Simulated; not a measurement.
# SrCrO3, PBE0: a self-consistent calculation at fixed positions

Program: an electronic-structure code (development build), plane waves with its own PAW datasets. The cell is a known structure type with other elements put in, at an estimated volume. It was generated, and needn't be a real material.

## Input

Lengths are in Å, energies in eV and positions fractional. Keys for the starting density, mixing and convergence are left out.

```yaml
crystal:
  lattice:
    - [3.852781, 0.0, 0.0]
    - [0.0, 3.852781, 0.0]
    - [0.0, 0.0, 3.852781]
  atoms:
    - { symbol: Sr, position: [0.5, 0.5, 0.5], spin: 0.0 }
    - { symbol: Cr, position: [0.0, 0.0, 0.0], spin: 3.0 }
    - { symbol: O, position: [0.5, 0.0, 0.0], spin: 0.0 }
    - { symbol: O, position: [0.0, 0.5, 0.0], spin: 0.0 }
    - { symbol: O, position: [0.0, 0.0, 0.5], spin: 0.0 }
kpoints:
  mp_grid: { grid: [5, 5, 5], shift: [0, 0, 0] }
magnetization:
  spin_polarized: true
scf:
  occupations: { method: methfessel_paxton, width: 0.1708 }
hamiltonian:
  pseudopotentials: { kind: paw }
  xc: pbe0
basis:
  ecutwfc: 420
```

## Result

- Free energy: -8629.6975 eV per cell, -1725.9395 eV per atom (its zero depends on the PAW datasets)
- Energy extrapolated to zero smearing: -8629.6975 eV per cell
- Valence electrons: 42
- k-points at the start of the run: 10
- Spin: collinear
- Total spin moment of the cell: about 2.0 μB

Electrons near each atom are the smooth valence density's integral over a sphere (radii in Å: Sr 1.40, Cr 1.40, O 0.95). The spheres may overlap, only waves up to 11 Å⁻¹ are summed, and the values aren't ionic charges. The spin moments are the program's own, from other spheres that don't overlap.

| Atom | Electrons | Spin moment, μB |
|---|---|---|
| Sr 1 | 8.05 | 0.00 |
| Cr 2 | 14.41 | 1.69 |
| O 3 | 5.76 | 0.01 |
| O 4 | 5.76 | 0.01 |
| O 5 | 5.76 | 0.01 |

Long-wave Fourier components of the smooth valence density, as its integral over the cell times exp(-iG·r), in electrons:

| h k l | d, Å | Re | Im |
|---|---|---|---|
| 0 0 1 | 3.853 | 9.60 | 0.00 |
| 0 1 0 | 3.853 | 9.60 | 0.00 |
| 1 0 0 | 3.853 | 9.60 | 0.00 |
| 0 1 1 | 2.724 | 8.42 | 0.00 |
| 0 1 -1 | 2.724 | 8.34 | 0.00 |
| 1 0 1 | 2.724 | 8.34 | 0.00 |
| 1 0 -1 | 2.724 | 8.42 | 0.00 |
| 1 1 0 | 2.724 | 8.34 | 0.00 |
| 1 -1 0 | 2.724 | 8.42 | 0.00 |
| 1 1 1 | 2.224 | -6.16 | 0.00 |
| 1 1 -1 | 2.224 | -6.16 | 0.00 |
| 1 -1 1 | 2.224 | -6.16 | 0.00 |
| 1 -1 -1 | 2.224 | -6.13 | 0.00 |
| 0 0 2 | 1.926 | 16.9 | 0.00 |

This state isn't known to be the ground state. A hybrid can settle in a wrong state on a partly filled d or f shell, so these values are doubtful.
